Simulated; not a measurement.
# OBH2F, r2SCAN: a self-consistent calculation at fixed positions

Program: an electronic-structure code (development build), plane waves with its own PAW datasets. The system is an isolated atom, molecule or cluster in a periodic box.

## Input

Lengths are in Å, energies in eV and positions fractional. Keys for the starting density, mixing and convergence are left out.

```yaml
crystal:
  lattice:
    - [11.348013, 0.0, 0.0]
    - [0.0, 11.982232, 0.0]
    - [0.0, 0.0, 11.07512]
  atoms:
    - { symbol: O, position: [0.535480983, 0.432641724, 0.444881644] }
    - { symbol: B, position: [0.47240423, 0.527855316, 0.475774825] }
    - { symbol: H, position: [0.585989344, 0.392097117, 0.504526245] }
    - { symbol: F, position: [0.414010656, 0.532407106, 0.575788042] }
    - { symbol: H, position: [0.497111807, 0.607902883, 0.424211958] }
kpoints:
  mp_grid: { grid: [1, 1, 1], shift: [0.0, 0.0, 0.0] }
magnetization:
  spin_polarized: false
scf:
  occupations: { method: cold, width: 0.086 }
  lower_state_search: "off"
hamiltonian:
  pseudopotentials: { kind: paw }
  xc: r2scan
basis:
  ecutwfc: 500
```

## Result

- Free energy: -1567.9637 eV per cell, -313.5927 eV per atom (its zero depends on the PAW datasets)
- Energy extrapolated to zero smearing: -1567.9637 eV per cell
- Valence electrons: 18
- k-points at the start of the run: 1
- Spin: not polarised

Electrons near each atom are the smooth valence density's integral over a sphere (radii in Å: O 0.95, B 1.15, H 0.66, F 0.96). The spheres may overlap, only waves up to 11 Å⁻¹ are summed, and the values aren't ionic charges.

| Atom | Electrons |
|---|---|
| O 1 | 5.97 |
| B 2 | 5.06 |
| H 3 | 0.95 |
| F 4 | 6.89 |
| H 5 | 0.84 |

Long-wave Fourier components of the smooth valence density, as its integral over the cell times exp(-iG·r), in electrons:

| h k l | d, Å | Re | Im |
|---|---|---|---|
| 0 1 0 | 11.982 | -16.4 | -0.49 |
| 1 0 0 | 11.348 | -16.2 | -2.33 |
| 0 0 1 | 11.075 | -16.1 | 0.25 |
| 1 1 0 | 8.239 | 16.3 | 2.94 |
| 1 -1 0 | 8.239 | 13.2 | 1.79 |
| 0 1 1 | 8.133 | 13.6 | 0.05 |
| 0 1 -1 | 8.133 | 15.9 | 1.06 |
| 1 0 1 | 7.926 | 16.6 | 2.08 |
| 1 0 -1 | 7.926 | 12.5 | 1.83 |
| 1 1 1 | 6.611 | -15.6 | -2.38 |
| 1 1 -1 | 6.611 | -13.7 | -2.88 |
| 1 -1 1 | 6.611 | -14.8 | -1.37 |
| 1 -1 -1 | 6.611 | -8.87 | -1.40 |
| 0 2 0 | 5.991 | 12.3 | 0.68 |

This state isn't known to be the ground state.
